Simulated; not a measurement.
# Pb2Ni3S2, HSE06: a self-consistent calculation at fixed positions

Program: an electronic-structure code (development build), plane waves with its own PAW datasets. The cell is strained, with displaced atoms. It was generated, and needn't be a real material.

## Input

Lengths are in Å, energies in eV and positions fractional. Keys for the starting density, mixing and convergence are left out.

```yaml
crystal:
  lattice:
    - [2.744594, -1.5348, -4.346345]
    - [-0.025818, 3.154509, -4.392172]
    - [2.762487, 1.515319, 4.36419]
  atoms:
    - { symbol: Pb, position: [0.992341, 0.00376, 0.99109] }
    - { symbol: Pb, position: [0.499174, 0.509534, 0.495444] }
    - { symbol: Ni, position: [0.494467, 0.99795, 0.495889] }
    - { symbol: Ni, position: [0.008621, 0.490857, 0.487278] }
    - { symbol: Ni, position: [0.994212, 0.001198, 0.498682] }
    - { symbol: S, position: [0.286751, 0.289026, 0.857277] }
    - { symbol: S, position: [0.720235, 0.704408, 0.1447] }
kpoints:
  mp_grid: { grid: [2, 2, 2], shift: [0, 0, 0] }
magnetization:
  spin_polarized: false
scf:
  occupations: { method: gaussian, width: 0.0188 }
hamiltonian:
  pseudopotentials: { kind: paw }
  xc: hse06
basis:
  ecutwfc: 420
```

## Result

The hybrid ran on the mesh above. Its free energy and density were then corrected to a 4×4×4 mesh, by adding the change that a PBE run showed between the two meshes.

- Free energy: -43140.7246 eV per cell, -6162.9607 eV per atom (its zero depends on the PAW datasets)
- Valence electrons: 94
- k-points at the start of the run: 8
- Spin: not polarised

Electrons near each atom are the smooth valence density's integral over a sphere (radii in Å: Pb 1.40, Ni 1.38, S 1.32). The spheres may overlap, only waves up to 11 Å⁻¹ are summed, and the values aren't ionic charges.

| Atom | Electrons |
|---|---|
| Pb 1 | 12.06 |
| Pb 2 | 12.13 |
| Ni 3 | 18.10 |
| Ni 4 | 18.08 |
| Ni 5 | 18.04 |
| S 6 | 5.50 |
| S 7 | 5.54 |

Long-wave Fourier components of the smooth valence density, as its integral over the cell times exp(-iG·r), in electrons:

| h k l | d, Å | Re | Im |
|---|---|---|---|
| 1 0 0 | 4.455 | 14.0 | -0.35 |
| 0 0 1 | 4.447 | -42.1 | -1.56 |
| 0 1 0 | 4.429 | 13.6 | -0.49 |
| 1 1 -1 | 4.367 | 14.1 | -0.68 |
| 0 1 -1 | 3.876 | -3.27 | -1.64 |
| 1 1 0 | 3.840 | -3.03 | -0.60 |
| 1 0 -1 | 3.779 | -2.94 | 1.53 |
| 1 0 1 | 2.753 | 3.23 | 0.71 |
| 1 -1 0 | 2.722 | 4.70 | 2.46 |
| 0 1 1 | 2.706 | 2.75 | 1.31 |
| 1 2 -1 | 2.703 | 4.38 | -0.67 |
| 1 1 -2 | 2.690 | 3.08 | 0.96 |
| 2 1 -1 | 2.681 | 4.30 | -3.63 |
| 1 -1 1 | 2.348 | 13.6 | -0.32 |

This state isn't known to be the ground state.
